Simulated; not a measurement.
# SeHo, PBE0: a self-consistent calculation at fixed positions

Program: an electronic-structure code (development build), plane waves with its own PAW datasets. The cell matches entry 9008648 of the Crystallography Open Database, at 0.982 times its volume per atom.

## Input

Lengths are in Å, energies in eV and positions fractional. Keys for the starting density, mixing and convergence are left out.

```yaml
crystal:
  lattice:
    - [0.0, 2.82271, 2.82271]
    - [2.82271, 0.0, 2.82271]
    - [2.82271, 2.82271, 0.0]
  atoms:
    - { symbol: Se, position: [0.5, 0.5, 0.5] }
    - { symbol: Ho, position: [0.0, 0.0, 0.0], spin: 4.0 }
kpoints:
  mp_grid: { grid: [3, 3, 3], shift: [0, 0, 0] }
magnetization:
  spin_polarized: true
scf:
  occupations: { method: fermi_dirac }
  lower_state_search: full
hamiltonian:
  pseudopotentials: { kind: paw }
  xc: pbe0
basis:
  ecutwfc: 420
```

## Result

The hybrid ran on the mesh above. Its free energy and density were then corrected to a 6×6×6 mesh, by adding the change that a PBE run showed between the two meshes.

- Free energy: -16792.0350 eV per cell, -8396.0175 eV per atom (its zero depends on the PAW datasets)
- Valence electrons: 37
- Spin: collinear
- Total spin moment of the cell: about 3.6 μB

Electrons near each atom are the smooth valence density's integral over a sphere (radii in Å: Se 1.40, Ho 1.40). The spheres may overlap, only waves up to 11 Å⁻¹ are summed, and the values aren't ionic charges. The spin moments are the program's own, from other spheres that don't overlap.

| Atom | Electrons | Spin moment, μB |
|---|---|---|
| Se 1 | 15.26 | -0.03 |
| Ho 2 | 18.84 | 3.87 |

Long-wave Fourier components of the smooth valence density, as its integral over the cell times exp(-iG·r), in electrons:

| h k l | d, Å | Re | Im |
|---|---|---|---|
| 0 0 1 | 3.259 | 2.66 | 0.00 |
| 0 1 0 | 3.259 | 2.68 | 0.00 |
| 1 0 0 | 3.259 | 2.65 | 0.00 |
| 1 1 1 | 3.259 | 2.64 | 0.00 |
| 0 1 1 | 2.823 | 23.3 | 0.00 |
| 1 0 1 | 2.823 | 23.3 | 0.00 |
| 1 1 0 | 2.823 | 23.3 | 0.00 |
| 0 1 -1 | 1.996 | 17.0 | 0.00 |
| 1 0 -1 | 1.996 | 17.0 | 0.00 |
| 1 1 2 | 1.996 | 17.0 | 0.00 |
| 1 2 1 | 1.996 | 17.0 | 0.00 |
| 1 -1 0 | 1.996 | 17.0 | 0.00 |
| 2 1 1 | 1.996 | 17.0 | 0.00 |
| 0 1 2 | 1.702 | 0.95 | 0.00 |

This state isn't known to be the ground state. A hybrid can settle in a wrong state on a partly filled d or f shell, so these values are doubtful.
